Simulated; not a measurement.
# Tl2, PBE: a self-consistent calculation at fixed positions

Program: an electronic-structure code (development build), plane waves with its own PAW datasets. The cell is a known structure type with other elements put in, then strained and with its atoms displaced. It was generated, and needn't be a real material.

## Input

Lengths are in Å, energies in eV and positions fractional. Keys for the starting density, mixing and convergence are left out.

```yaml
crystal:
  lattice:
    - [1.540254, 2.768417, -0.013444]
    - [-1.671336, 2.844098, 0.045493]
    - [-0.111148, 0.034896, 5.907844]
  atoms:
    - { symbol: Tl, position: [0.30978, 0.329472, 0.279808] }
    - { symbol: Tl, position: [0.638652, 0.679318, 0.763225] }
kpoints:
  mp_grid: { grid: [7, 6, 3], shift: [0.5, 0.0, 0.5] }
magnetization:
  spin_polarized: false
scf:
  occupations: { method: fermi_dirac }
  lower_state_search: "off"
hamiltonian:
  pseudopotentials: { kind: paw }
  xc: pbe
basis:
  ecutwfc: 420
```

## Result

- Free energy: -22888.1243 eV per cell, -11444.0622 eV per atom (its zero depends on the PAW datasets)
- Energy extrapolated to zero smearing: -22888.1165 eV per cell
- Valence electrons: 26
- k-points at the start of the run: 64
- Spin: not polarised

Electrons near each atom are the smooth valence density's integral over a sphere (radii in Å: Tl 1.40). The spheres may overlap, only waves up to 11 Å⁻¹ are summed, and the values aren't ionic charges.

| Atom | Electrons |
|---|---|
| Tl 1 | 11.30 |
| Tl 2 | 11.30 |

Long-wave Fourier components of the smooth valence density, as its integral over the cell times exp(-iG·r), in electrons:

| h k l | d, Å | Re | Im |
|---|---|---|---|
| 0 0 1 | 5.905 | -1.11 | 0.15 |
| 0 0 2 | 2.952 | -13.0 | 3.60 |
| 0 1 0 | 2.842 | -5.89 | 0.16 |
| 1 1 0 | 2.804 | -6.73 | -0.91 |
| 1 0 0 | 2.730 | -6.24 | -1.02 |
| 0 1 1 | 2.599 | -9.91 | 1.63 |
| 1 1 1 | 2.543 | 9.82 | -0.01 |
| 0 1 -1 | 2.524 | 10.1 | 1.09 |
| 1 1 -1 | 2.523 | -8.76 | -2.42 |
| 1 0 -1 | 2.503 | 9.31 | 2.85 |
| 1 0 1 | 2.453 | -8.87 | -0.24 |
| 0 1 2 | 2.087 | 4.29 | -1.32 |
| 1 1 2 | 2.044 | 3.47 | -0.47 |
| 1 0 -2 | 2.031 | 2.99 | 1.38 |

This state isn't known to be the ground state.
